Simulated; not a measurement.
# Hf2Zn4, PBE: a self-consistent calculation at fixed positions

Program: an electronic-structure code (development build), plane waves with its own PAW datasets. The cell is strained, with displaced atoms. It was generated, and needn't be a real material.

## Input

Lengths are in Å, energies in eV and positions fractional. Keys for the starting density, mixing and convergence are left out.

```yaml
crystal:
  lattice:
    - [0.004621, 3.738089, 3.710326]
    - [3.748273, -0.015982, 3.730929]
    - [3.726789, 3.737208, 0.005502]
  atoms:
    - { symbol: Hf, position: [0.982345, 0.005883, 0.00752] }
    - { symbol: Hf, position: [0.256084, 0.254965, 0.244423] }
    - { symbol: Zn, position: [0.605286, 0.633995, 0.632955] }
    - { symbol: Zn, position: [0.118304, 0.614768, 0.627918] }
    - { symbol: Zn, position: [0.624848, 0.629406, 0.128981] }
    - { symbol: Zn, position: [0.623357, 0.114109, 0.640919] }
kpoints:
  mp_grid: { grid: [4, 4, 4], shift: [0.5, 0.0, 0.0] }
magnetization:
  spin_polarized: false
scf:
  occupations: { method: fermi_dirac }
  lower_state_search: "off"
hamiltonian:
  pseudopotentials: { kind: paw }
  xc: pbe
basis:
  ecutwfc: 420
```

## Result

- Free energy: -44720.0862 eV per cell, -7453.3477 eV per atom (its zero depends on the PAW datasets)
- Energy extrapolated to zero smearing: -44719.9790 eV per cell
- Valence electrons: 100
- k-points at the start of the run: 32
- Spin: not polarised

Electrons near each atom are the smooth valence density's integral over a sphere (radii in Å: Hf 1.40, Zn 1.40). The spheres may overlap, only waves up to 11 Å⁻¹ are summed, and the values aren't ionic charges.

| Atom | Electrons |
|---|---|
| Hf 1 | 23.90 |
| Hf 2 | 23.89 |
| Zn 3 | 11.43 |
| Zn 4 | 11.43 |
| Zn 5 | 11.43 |
| Zn 6 | 11.42 |

Long-wave Fourier components of the smooth valence density, as its integral over the cell times exp(-iG·r), in electrons:

| h k l | d, Å | Re | Im |
|---|---|---|---|
| 0 1 0 | 4.333 | 6.88 | -7.07 |
| 1 1 1 | 4.308 | 7.63 | 7.50 |
| 1 0 0 | 4.301 | 5.34 | -5.25 |
| 0 0 1 | 4.300 | 8.66 | -6.90 |
| 1 0 1 | 3.746 | -0.18 | 1.39 |
| 0 1 1 | 3.735 | 0.16 | -1.71 |
| 1 1 0 | 3.718 | -1.37 | 2.79 |
| 1 -1 0 | 2.651 | 31.3 | 4.49 |
| 1 2 1 | 2.644 | 31.4 | -0.69 |
| 0 1 -1 | 2.644 | 31.6 | -1.59 |
| 1 1 2 | 2.639 | 31.4 | 0.15 |
| 2 1 1 | 2.633 | 31.4 | -1.59 |
| 1 0 -1 | 2.626 | 31.0 | 2.85 |
| 1 -1 1 | 2.263 | 22.4 | -23.9 |

This state isn't known to be the ground state.
